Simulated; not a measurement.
# Os4Te8, revPBE: a self-consistent calculation at fixed positions

Program: an electronic-structure code (development build), plane waves with its own PAW datasets. The cell is strained, with displaced atoms. It was generated, and needn't be a real material.

## Input

Lengths are in Å, energies in eV and positions fractional. Keys for the starting density, mixing and convergence are left out.

```yaml
crystal:
  lattice:
    - [6.408219, 0.024112, 0.020735]
    - [0.024112, 6.406182, -0.071824]
    - [0.020735, -0.071824, 6.369222]
  atoms:
    - { symbol: Os, position: [0.990041, 0.996279, 0.979763] }
    - { symbol: Os, position: [0.500477, 0.016615, 0.524409] }
    - { symbol: Os, position: [0.495794, 0.498212, 0.989883] }
    - { symbol: Os, position: [0.002717, 0.497742, 0.51208] }
    - { symbol: Te, position: [0.381062, 0.382868, 0.389442] }
    - { symbol: Te, position: [0.114724, 0.608546, 0.883363] }
    - { symbol: Te, position: [0.893261, 0.142975, 0.628416] }
    - { symbol: Te, position: [0.620511, 0.877958, 0.105974] }
    - { symbol: Te, position: [0.60548, 0.632468, 0.617751] }
    - { symbol: Te, position: [0.8843, 0.37997, 0.117355] }
    - { symbol: Te, position: [0.116902, 0.8951, 0.380149] }
    - { symbol: Te, position: [0.379531, 0.113401, 0.858449] }
kpoints:
  mp_grid: { grid: [3, 3, 3], shift: [0.0, 0.5, 0.5] }
magnetization:
  spin_polarized: false
scf:
  occupations: { method: fermi_dirac }
  lower_state_search: "off"
hamiltonian:
  pseudopotentials: { kind: paw }
  xc: revpbe
basis:
  ecutwfc: 420
```

## Result

- Free energy: -101463.5489 eV per cell, -8455.2957 eV per atom (its zero depends on the PAW datasets)
- Energy extrapolated to zero smearing: -101463.5465 eV per cell
- Valence electrons: 192
- k-points at the start of the run: 14
- Spin: not polarised

Electrons near each atom are the smooth valence density's integral over a sphere (radii in Å: Os 1.40, Te 1.40). The spheres may overlap, only waves up to 11 Å⁻¹ are summed, and the values aren't ionic charges.

| Atom | Electrons |
|---|---|
| Os 1 | 15.04 |
| Os 2 | 15.16 |
| Os 3 | 14.96 |
| Os 4 | 15.05 |
| Te 5 | 14.31 |
| Te 6 | 14.38 |
| Te 7 | 14.40 |
| Te 8 | 14.26 |
| Te 9 | 14.32 |
| Te 10 | 14.29 |
| Te 11 | 14.22 |
| Te 12 | 14.47 |

Long-wave Fourier components of the smooth valence density, as its integral over the cell times exp(-iG·r), in electrons:

| h k l | d, Å | Re | Im |
|---|---|---|---|
| 1 0 0 | 6.408 | 0.62 | -1.18 |
| 0 1 0 | 6.405 | -0.47 | -3.09 |
| 0 0 1 | 6.368 | -0.30 | 9.07 |
| 0 1 -1 | 4.567 | -1.61 | 1.30 |
| 1 1 0 | 4.547 | -1.48 | -1.56 |
| 1 0 1 | 4.532 | 2.56 | 1.88 |
| 1 -1 0 | 4.513 | 0.27 | 3.05 |
| 1 0 -1 | 4.502 | 0.52 | 5.15 |
| 0 1 1 | 4.466 | 1.46 | 5.79 |
| 1 1 -1 | 3.721 | 8.33 | 4.27 |
| 1 -1 1 | 3.718 | 7.28 | 0.53 |
| 1 1 1 | 3.681 | 10.1 | -0.85 |
| 1 -1 -1 | 3.647 | 9.47 | 4.41 |
| 2 0 0 | 3.204 | 48.9 | 1.44 |

This state isn't known to be the ground state.
